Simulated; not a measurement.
# Li3BrO, a composed functional: a self-consistent calculation at fixed positions

Program: an electronic-structure code (development build), plane waves with its own PAW datasets. The cell is strained, with displaced atoms. It was generated, and needn't be a real material.

## Input

Lengths are in Å, energies in eV and positions fractional. Keys for the starting density, mixing and convergence are left out.

```yaml
crystal:
  lattice:
    - [3.960496, -0.050477, -0.022353]
    - [-0.050477, 3.948065, 0.026922]
    - [-0.022353, 0.026922, 3.879823]
  atoms:
    - { symbol: Li, position: [0.490645, 0.010683, 0.001649] }
    - { symbol: Li, position: [0.935364, 0.472193, 0.995967] }
    - { symbol: Li, position: [0.984006, 0.988679, 0.488752] }
    - { symbol: Br, position: [0.518255, 0.511941, 0.497797] }
    - { symbol: O, position: [0.000849, 0.969365, 0.027027] }
kpoints:
  mp_grid: { grid: [3, 3, 3], shift: [0, 0, 0] }
magnetization:
  spin_polarized: false
scf:
  occupations: { method: fermi_dirac }
hamiltonian:
  pseudopotentials: { kind: paw }
  xc:
    exchange: hjs_pbesol
    correlation: pbesol
    exx: { coeff: 0.259, omega: 0.195 }
basis:
  ecutwfc: 420
```

## Result

The hybrid ran on the mesh above. Its free energy and density were then corrected to a 5×5×5 mesh, by adding the change that a PBEsol run showed between the two meshes.

- Free energy: -3931.6728 eV per cell, -786.3346 eV per atom (its zero depends on the PAW datasets)
- Valence electrons: 22
- k-points at the start of the run: 14
- Spin: not polarised

Electrons near each atom are the smooth valence density's integral over a sphere (radii in Å: Li 1.40, Br 1.40, O 0.95). The spheres may overlap, only waves up to 11 Å⁻¹ are summed, and the values aren't ionic charges.

| Atom | Electrons |
|---|---|
| Li 1 | 3.20 |
| Li 2 | 3.25 |
| Li 3 | 3.48 |
| Br 4 | 6.20 |
| O 5 | 5.71 |

Long-wave Fourier components of the smooth valence density, as its integral over the cell times exp(-iG·r), in electrons:

| h k l | d, Å | Re | Im |
|---|---|---|---|
| 1 0 0 | 3.959 | 3.13 | 1.41 |
| 0 1 0 | 3.947 | 3.21 | 0.99 |
| 0 0 1 | 3.879 | 3.23 | -1.08 |
| 1 -1 0 | 2.831 | 5.24 | -1.59 |
| 1 0 -1 | 2.787 | 4.92 | 0.89 |
| 0 1 1 | 2.786 | 5.16 | -0.82 |
| 1 1 0 | 2.760 | 5.19 | -0.32 |
| 1 0 1 | 2.756 | 4.81 | -0.67 |
| 0 1 -1 | 2.748 | 4.73 | 0.97 |
| 1 -1 -1 | 2.307 | -2.65 | -0.50 |
| 1 -1 1 | 2.268 | -2.81 | -1.99 |
| 1 1 1 | 2.251 | -2.26 | -0.99 |
| 1 1 -1 | 2.247 | -2.55 | 0.48 |
| 2 0 0 | 1.980 | 7.56 | 1.38 |

This state isn't known to be the ground state.
